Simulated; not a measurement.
# Ni2Si2U, PBE: a self-consistent calculation at fixed positions

Program: an electronic-structure code (development build), plane waves with its own PAW datasets. The cell matches entry 1537975 of the Crystallography Open Database, at 1.028 times its volume per atom.

## Input

Lengths are in Å, energies in eV and positions fractional. Keys for the starting density, mixing and convergence are left out.

```yaml
crystal:
  lattice:
    - [-2.00349929, 2.00349929, 4.80598584]
    - [2.00349929, -2.00349929, 4.80598584]
    - [2.00349929, 2.00349929, -4.80598584]
  atoms:
    - { symbol: Ni, position: [0.75, 0.25, 0.5] }
    - { symbol: Ni, position: [0.25, 0.75, 0.5] }
    - { symbol: Si, position: [0.372, 0.372, 0.0] }
    - { symbol: Si, position: [0.628, 0.628, 0.0] }
    - { symbol: U, position: [0.0, 0.0, 0.0] }
kpoints:
  mp_grid: { grid: [5, 5, 6], shift: [0.0, 0.0, 0.5] }
magnetization:
  spin_polarized: true
scf:
  occupations: { method: fermi_dirac, width: 0.0159 }
hamiltonian:
  pseudopotentials: { kind: paw }
  xc: pbe
basis:
  ecutwfc: 420
```

## Result

- Free energy: -27044.5135 eV per cell, -5408.9027 eV per atom (its zero depends on the PAW datasets)
- Energy extrapolated to zero smearing: -27044.5096 eV per cell
- Valence electrons: 58
- k-points at the start of the run: 45
- Spin: collinear
- Total spin moment of the cell: about 1.8 μB

Electrons near each atom are the smooth valence density's integral over a sphere (radii in Å: Ni 1.38, Si 1.40, U 1.40). The spheres may overlap, only waves up to 11 Å⁻¹ are summed, and the values aren't ionic charges. The spin moments are the program's own, from other spheres that don't overlap.

| Atom | Electrons | Spin moment, μB |
|---|---|---|
| Ni 1 | 17.96 | -0.06 |
| Ni 2 | 17.96 | -0.06 |
| Si 3 | 3.75 | -0.02 |
| Si 4 | 3.75 | -0.02 |
| U 5 | 10.84 | 1.73 |

Long-wave Fourier components of the smooth valence density, as the integral over the cell of the density times exp(-iG·r), in electrons:

| h k l | d, Å | Re | Im |
|---|---|---|---|
| 1 1 -1 | 4.806 | -22.7 | 0.00 |
| 1 0 -1 | 3.699 | 4.87 | 0.00 |
| 0 1 0 | 3.699 | 4.87 | 0.00 |
| 0 1 -1 | 3.699 | 4.87 | 0.00 |
| 1 0 0 | 3.699 | 4.87 | 0.00 |
| 1 -1 0 | 2.833 | -19.9 | 0.00 |
| 0 0 1 | 2.833 | -19.9 | 0.00 |
| 1 2 -2 | 2.502 | 4.60 | 0.00 |
| 1 2 -1 | 2.502 | 4.60 | 0.00 |
| 2 1 -2 | 2.502 | 4.60 | 0.00 |
| 2 1 -1 | 2.502 | 4.60 | 0.00 |
| 1 1 -2 | 2.441 | 27.7 | 0.00 |
| 2 0 -1 | 2.441 | 27.7 | 0.00 |
| 0 2 -1 | 2.441 | 27.7 | 0.00 |

This state isn't known to be the ground state. An open f shell has many self-consistent states, and a run often ends in a higher one.
